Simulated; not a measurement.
# K2Sb2Cd2, a composed functional: a self-consistent calculation at fixed positions

Program: an electronic-structure code (development build), plane waves with its own PAW datasets. The cell is disordered. It was generated, and needn't be a real material.

## Input

Lengths are in Å, energies in eV and positions fractional. Keys for the starting density, mixing and convergence are left out.

```yaml
crystal:
  lattice:
    - [4.961424, -0.217154, -0.698104]
    - [-0.894783, 6.356773, 4.488992]
    - [-0.499197, -1.547429, 5.647285]
  atoms:
    - { symbol: K, position: [0.758616, 0.9264, 0.649801] }
    - { symbol: K, position: [0.811861, 0.471138, 0.332204] }
    - { symbol: Sb, position: [0.374997, 0.201737, 0.776117] }
    - { symbol: Sb, position: [0.358635, 0.809005, 0.163932] }
    - { symbol: Cd, position: [0.93642, 0.168789, 0.07856] }
    - { symbol: Cd, position: [0.266808, 0.551227, 0.86365] }
kpoints:
  mp_grid: { grid: [4, 3, 4], shift: [0.5, 0.0, 0.0] }
magnetization:
  spin_polarized: false
scf:
  occupations: { method: fermi_dirac }
  lower_state_search: "off"
hamiltonian:
  pseudopotentials: { kind: paw }
  xc: { exchange: pbe, correlation: pbe }
basis:
  ecutwfc: 420
```

## Result

- Free energy: -32553.8852 eV per cell, -5425.6475 eV per atom (its zero depends on the PAW datasets)
- Energy extrapolated to zero smearing: -32553.8339 eV per cell
- Valence electrons: 88
- k-points at the start of the run: 24
- Spin: not polarised

Electrons near each atom are the smooth valence density's integral over a sphere (radii in Å: K 1.40, Sb 1.40, Cd 1.40). The spheres may overlap, only waves up to 11 Å⁻¹ are summed, and the values aren't ionic charges.

| Atom | Electrons |
|---|---|
| K 1 | 7.86 |
| K 2 | 7.85 |
| Sb 3 | 13.02 |
| Sb 4 | 13.02 |
| Cd 5 | 18.66 |
| Cd 6 | 18.65 |

Long-wave Fourier components of the smooth valence density, as the integral over the cell of the density times exp(-iG·r), in electrons:

| h k l | d, Å | Re | Im |
|---|---|---|---|
| 0 1 0 | 7.240 | -0.24 | -8.46 |
| 0 0 1 | 5.458 | 27.5 | 6.00 |
| 0 1 1 | 5.218 | 5.86 | -12.3 |
| 1 0 0 | 4.835 | 0.80 | -14.8 |
| 1 -1 0 | 4.380 | -7.54 | 25.8 |
| 1 -1 -1 | 4.110 | -4.69 | 7.56 |
| 1 0 -1 | 3.899 | -9.38 | -5.13 |
| 0 1 -1 | 3.819 | -6.05 | -0.96 |
| 1 1 0 | 3.738 | 10.7 | -0.07 |
| 0 2 0 | 3.620 | -3.00 | -13.9 |
| 0 2 1 | 3.580 | 1.30 | -9.06 |
| 1 0 1 | 3.392 | 19.2 | -25.9 |
| 1 -2 -1 | 3.319 | -29.5 | -20.6 |
| 1 -2 0 | 3.168 | 12.4 | 13.8 |

This state isn't known to be the ground state.
